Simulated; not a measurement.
# MgSe, a composed functional with spin-orbit coupling: a self-consistent calculation at fixed positions

Program: an electronic-structure code (development build), plane waves with its own PAW datasets. The cell is strained, with displaced atoms. It was generated, and needn't be a real material.

## Input

Lengths are in Å, energies in eV and positions fractional. Keys for the starting density, mixing and convergence are left out.

```yaml
crystal:
  lattice:
    - [-0.018324, 2.69193, 2.723721]
    - [2.738853, -0.040964, 2.746361]
    - [2.714914, 2.690632, -0.017026]
  atoms:
    - { symbol: Mg, position: [0.005039, 0.034131, 0.985638] }
    - { symbol: Se, position: [0.487753, 0.467386, 0.529142] }
kpoints:
  mp_grid: { grid: [3, 3, 3], shift: [0, 0, 0] }
magnetization:
  noncollinear: true
  spin_orbit: true
scf:
  occupations: { method: fermi_dirac }
hamiltonian:
  pseudopotentials: { kind: paw_fr }
  xc:
    exchange: pbe
    correlation: pbe
    exx: { coeff: 0.23, omega: 0.286 }
basis:
  ecutwfc: 420
```

## Result

The hybrid ran on the mesh above. Its free energy and density were then corrected to a 6×6×6 mesh, by adding the change that a PBE run showed between the two meshes.

- Free energy: -7396.3989 eV per cell, -3698.1994 eV per atom (its zero depends on the PAW datasets)
- Valence electrons: 26
- k-points at the start of the run: 14
- Spin: spinor wavefunctions, with every site's spin moment under 0.01 μB

Electrons near each atom are the smooth valence density's integral over a sphere (radii in Å: Mg 1.40, Se 1.40). The spheres may overlap, only waves up to 11 Å⁻¹ are summed, and the values aren't ionic charges.

| Atom | Electrons |
|---|---|
| Mg 1 | 8.94 |
| Se 2 | 15.23 |

Long-wave Fourier components of the smooth valence density, as its integral over the cell times exp(-iG·r), in electrons:

| h k l | d, Å | Re | Im |
|---|---|---|---|
| 0 1 0 | 3.187 | -4.10 | -3.91 |
| 1 0 0 | 3.151 | -4.10 | -1.11 |
| 0 0 1 | 3.149 | -3.96 | 2.74 |
| 1 1 1 | 3.123 | -4.11 | -2.25 |
| 1 1 0 | 2.743 | 16.4 | 1.18 |
| 0 1 1 | 2.736 | 16.9 | -0.62 |
| 1 0 1 | 2.711 | 16.8 | -0.68 |
| 0 1 -1 | 1.943 | 12.3 | 1.13 |
| 1 -1 0 | 1.941 | 13.0 | 0.08 |
| 1 2 1 | 1.939 | 12.4 | 0.18 |
| 1 0 -1 | 1.935 | 12.8 | 1.23 |
| 2 1 1 | 1.915 | 12.8 | 0.24 |
| 1 1 2 | 1.911 | 12.9 | -0.99 |
| 1 2 0 | 1.662 | -1.04 | -5.20 |

This state isn't known to be the ground state.
